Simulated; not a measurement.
# Cu6P2, LDA: a self-consistent calculation at fixed positions

Program: an electronic-structure code (development build), plane waves with its own PAW datasets. The cell is strained, with displaced atoms. It was generated, and needn't be a real material.

## Input

Lengths are in Å, energies in eV and positions fractional. Keys for the starting density, mixing and convergence are left out.

```yaml
crystal:
  lattice:
    - [4.19141, -0.009807, -0.06976]
    - [-2.104198, 3.585717, 0.072014]
    - [-0.122507, 0.0753, 7.39976]
  atoms:
    - { symbol: Cu, position: [0.025267, 0.016585, 0.205153], spin: 1, spin_axis: [0.27427, 0.95117, 0.14163] }
    - { symbol: Cu, position: [0.98553, 0.008785, 0.796038], spin: 1, spin_axis: [-0.44599, -0.89485, -0.01829] }
    - { symbol: P, position: [0.34376, 0.690774, 0.277445] }
    - { symbol: P, position: [0.701987, 0.357092, 0.724151] }
    - { symbol: Cu, position: [0.335986, 0.668756, 0.592935], spin: 1, spin_axis: [-0.55495, 0.62971, -0.5436] }
    - { symbol: Cu, position: [0.628718, 0.263529, 0.436455], spin: 1, spin_axis: [-0.44241, -0.84514, 0.30004] }
    - { symbol: Cu, position: [0.351757, 0.690652, 0.96368], spin: 1, spin_axis: [-0.31221, -0.81145, 0.49404] }
    - { symbol: Cu, position: [0.642986, 0.281639, 0.044184], spin: 1, spin_axis: [-0.07395, 0.56056, -0.8248] }
kpoints:
  mp_grid: { grid: [5, 5, 3], shift: [0.0, 0.5, 0.0] }
magnetization:
  noncollinear: true
  spin_orbit: false
scf:
  occupations: { method: fermi_dirac, width: 0.0254 }
hamiltonian:
  pseudopotentials: { kind: paw }
  xc: lda
basis:
  ecutwfc: 420
```

## Result

- Free energy: -40784.9965 eV per cell, -5098.1246 eV per atom (its zero depends on the PAW datasets)
- Energy extrapolated to zero smearing: -40784.9952 eV per cell
- Valence electrons: 124
- k-points at the start of the run: 75
- Spin: spinor wavefunctions, with every site's spin moment under 0.01 μB

Electrons near each atom are the smooth valence density's integral over a sphere (radii in Å: Cu 1.40, P 1.39). The spheres may overlap, only waves up to 11 Å⁻¹ are summed, and the values aren't ionic charges.

| Atom | Electrons |
|---|---|
| Cu 1 | 18.59 |
| Cu 2 | 18.60 |
| P 3 | 4.67 |
| P 4 | 4.80 |
| Cu 5 | 18.62 |
| Cu 6 | 18.70 |
| Cu 7 | 18.75 |
| Cu 8 | 18.71 |

Long-wave Fourier components of the smooth valence density, as its integral over the cell times exp(-iG·r), in electrons:

| h k l | d, Å | Re | Im |
|---|---|---|---|
| 0 0 1 | 7.396 | 12.0 | 2.04 |
| 0 0 2 | 3.698 | 13.5 | -4.36 |
| 1 -1 0 | 3.623 | -8.19 | 4.58 |
| 1 0 0 | 3.610 | -8.99 | -3.17 |
| 0 1 0 | 3.580 | 11.1 | -4.81 |
| 1 -1 -1 | 3.305 | 24.4 | 0.80 |
| 1 0 -1 | 3.267 | -3.06 | -0.92 |
| 0 1 1 | 3.249 | -9.61 | -2.91 |
| 1 0 1 | 3.221 | 17.0 | 0.91 |
| 1 -1 1 | 3.204 | -10.0 | 1.68 |
| 0 1 -1 | 3.197 | 25.3 | 6.03 |
| 1 -1 -2 | 2.640 | -49.9 | -3.31 |
| 1 0 -2 | 2.607 | -36.9 | 1.44 |
| 0 1 2 | 2.599 | -24.7 | 1.71 |

This state isn't known to be the ground state.
